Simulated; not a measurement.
# Sr2Ni2O4, r2SCAN: a self-consistent calculation at fixed positions

Program: an electronic-structure code (development build), plane waves with its own PAW datasets. The cell matches entry 2002309 of the Crystallography Open Database, at 1.004 times its volume per atom.

## Input

Lengths are in Å, energies in eV and positions fractional. Keys for the starting density, mixing and convergence are left out.

```yaml
crystal:
  lattice:
    - [1.79277168, 8.19137958, 0.0]
    - [1.79277168, -8.19137958, 0.0]
    - [0.0, 0.0, -3.91996712]
  atoms:
    - { symbol: Sr, position: [0.331, 0.669, 0.75] }
    - { symbol: Sr, position: [0.669, 0.331, 0.25] }
    - { symbol: Ni, position: [0.061, 0.939, 0.75] }
    - { symbol: Ni, position: [0.939, 0.061, 0.25] }
    - { symbol: O, position: [0.945, 0.055, 0.75] }
    - { symbol: O, position: [0.055, 0.945, 0.25] }
    - { symbol: O, position: [0.181, 0.819, 0.75] }
    - { symbol: O, position: [0.819, 0.181, 0.25] }
kpoints:
  mp_grid: { grid: [5, 5, 5], shift: [0.5, 0.5, 0.5] }
magnetization:
  spin_polarized: false
scf:
  occupations: { method: cold, width: 0.1463 }
  lower_state_search: "off"
hamiltonian:
  pseudopotentials: { kind: paw }
  xc: r2scan
basis:
  ecutwfc: 500
```

## Result

- Free energy: -21080.6304 eV per cell, -2635.0788 eV per atom (its zero depends on the PAW datasets)
- Energy extrapolated to zero smearing: -21080.6349 eV per cell
- Valence electrons: 80
- k-points at the start of the run: 27
- Spin: not polarised

Electrons near each atom are the smooth valence density's integral over a sphere (radii in Å: Sr 1.40, Ni 1.38, O 0.95). The spheres may overlap, only waves up to 11 Å⁻¹ are summed, and the values aren't ionic charges.

| Atom | Electrons |
|---|---|
| Sr 1 | 8.12 |
| Sr 2 | 8.12 |
| Ni 3 | 18.01 |
| Ni 4 | 18.01 |
| O 5 | 5.70 |
| O 6 | 5.70 |
| O 7 | 5.66 |
| O 8 | 5.66 |

Long-wave Fourier components of the smooth valence density, as its integral over the cell times exp(-iG·r), in electrons:

| h k l | d, Å | Re | Im |
|---|---|---|---|
| 1 -1 0 | 8.191 | 17.0 | 0.00 |
| 2 -2 0 | 4.096 | -4.28 | 0.00 |
| 1 -1 1 | 3.536 | 12.0 | 0.00 |
| 1 -1 -1 | 3.536 | -12.0 | 0.00 |
| 0 1 0 | 3.503 | 34.6 | 0.00 |
| 1 0 0 | 3.503 | 34.6 | 0.00 |
| 1 -2 0 | 2.997 | 16.0 | 0.00 |
| 2 -1 0 | 2.997 | 16.0 | 0.00 |
| 2 -2 1 | 2.832 | 16.9 | 0.00 |
| 2 -2 -1 | 2.832 | -16.9 | 0.00 |
| 3 -3 0 | 2.731 | -5.72 | 0.00 |
| 0 1 1 | 2.612 | -20.9 | 0.00 |
| 0 1 -1 | 2.612 | 20.9 | 0.00 |
| 1 0 1 | 2.612 | 20.9 | 0.00 |

This state isn't known to be the ground state.
